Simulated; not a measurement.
# Sc6Te2Rh, a composed functional: a self-consistent calculation at fixed positions

Program: an electronic-structure code (development build), plane waves with its own PAW datasets. The cell is a crystal's, with a point defect. It was generated, and needn't be a real material.

## Input

Lengths are in Å, energies in eV and positions fractional. Keys for the starting density, mixing and convergence are left out.

```yaml
crystal:
  lattice:
    - [3.855587, 6.676629, 0.020876]
    - [-3.913834, 6.710258, 0.015093]
    - [0.002875, 0.010327, 3.872757]
  atoms:
    - { symbol: Sc, position: [0.241948, 0.753521, 0.99091] }
    - { symbol: Sc, position: [0.760898, 0.998194, 0.988915] }
    - { symbol: Te, position: [0.000919, 0.255626, 0.994377] }
    - { symbol: Sc, position: [0.605123, 0.390438, 0.510841] }
    - { symbol: Sc, position: [0.393652, 0.996853, 0.498875] }
    - { symbol: Sc, position: [0.998908, 0.609537, 0.494102] }
    - { symbol: Rh, position: [0.994838, 0.00313, 0.493172] }
    - { symbol: Sc, position: [0.330847, 0.333041, 0.007705] }
    - { symbol: Te, position: [0.665848, 0.666407, 0.992548] }
kpoints:
  mp_grid: { grid: [3, 3, 5], shift: [0.0, 0.5, 0.5] }
magnetization:
  spin_polarized: false
scf:
  occupations: { method: fermi_dirac }
  lower_state_search: "off"
hamiltonian:
  pseudopotentials: { kind: paw }
  xc: { exchange: { pbe: 0.82, rpbe: 0.18 }, correlation: pbe }
basis:
  ecutwfc: 420
```

## Result

- Free energy: -33191.4995 eV per cell, -3687.9444 eV per atom (its zero depends on the PAW datasets)
- Energy extrapolated to zero smearing: -33191.3529 eV per cell
- Valence electrons: 115
- k-points at the start of the run: 23
- Spin: not polarised

Electrons near each atom are the smooth valence density's integral over a sphere (radii in Å: Sc 1.40, Te 1.40, Rh 1.40). The spheres may overlap, only waves up to 11 Å⁻¹ are summed, and the values aren't ionic charges.

| Atom | Electrons |
|---|---|
| Sc 1 | 9.58 |
| Sc 2 | 9.62 |
| Te 3 | 14.21 |
| Sc 4 | 9.46 |
| Sc 5 | 9.47 |
| Sc 6 | 9.48 |
| Rh 7 | 16.40 |
| Sc 8 | 9.64 |
| Te 9 | 14.27 |

Long-wave Fourier components of the smooth valence density, as its integral over the cell times exp(-iG·r), in electrons:

| h k l | d, Å | Re | Im |
|---|---|---|---|
| 0 1 0 | 6.745 | 7.65 | -0.62 |
| 1 0 0 | 6.694 | 13.3 | 4.12 |
| 1 1 0 | 6.693 | 7.84 | -7.64 |
| 1 -1 0 | 3.885 | 14.2 | 2.24 |
| 1 2 0 | 3.884 | 10.8 | -1.06 |
| 0 0 1 | 3.873 | 9.85 | 1.18 |
| 2 1 0 | 3.855 | 13.8 | -0.27 |
| 0 2 0 | 3.373 | 2.34 | -1.91 |
| 0 1 1 | 3.361 | -10.3 | -0.64 |
| 1 1 1 | 3.360 | -9.03 | -6.05 |
| 1 0 1 | 3.358 | -6.28 | 1.70 |
| 0 1 -1 | 3.357 | -9.68 | -0.01 |
| 2 0 0 | 3.347 | 9.83 | -2.15 |
| 2 2 0 | 3.347 | 2.53 | 5.59 |

This state isn't known to be the ground state.
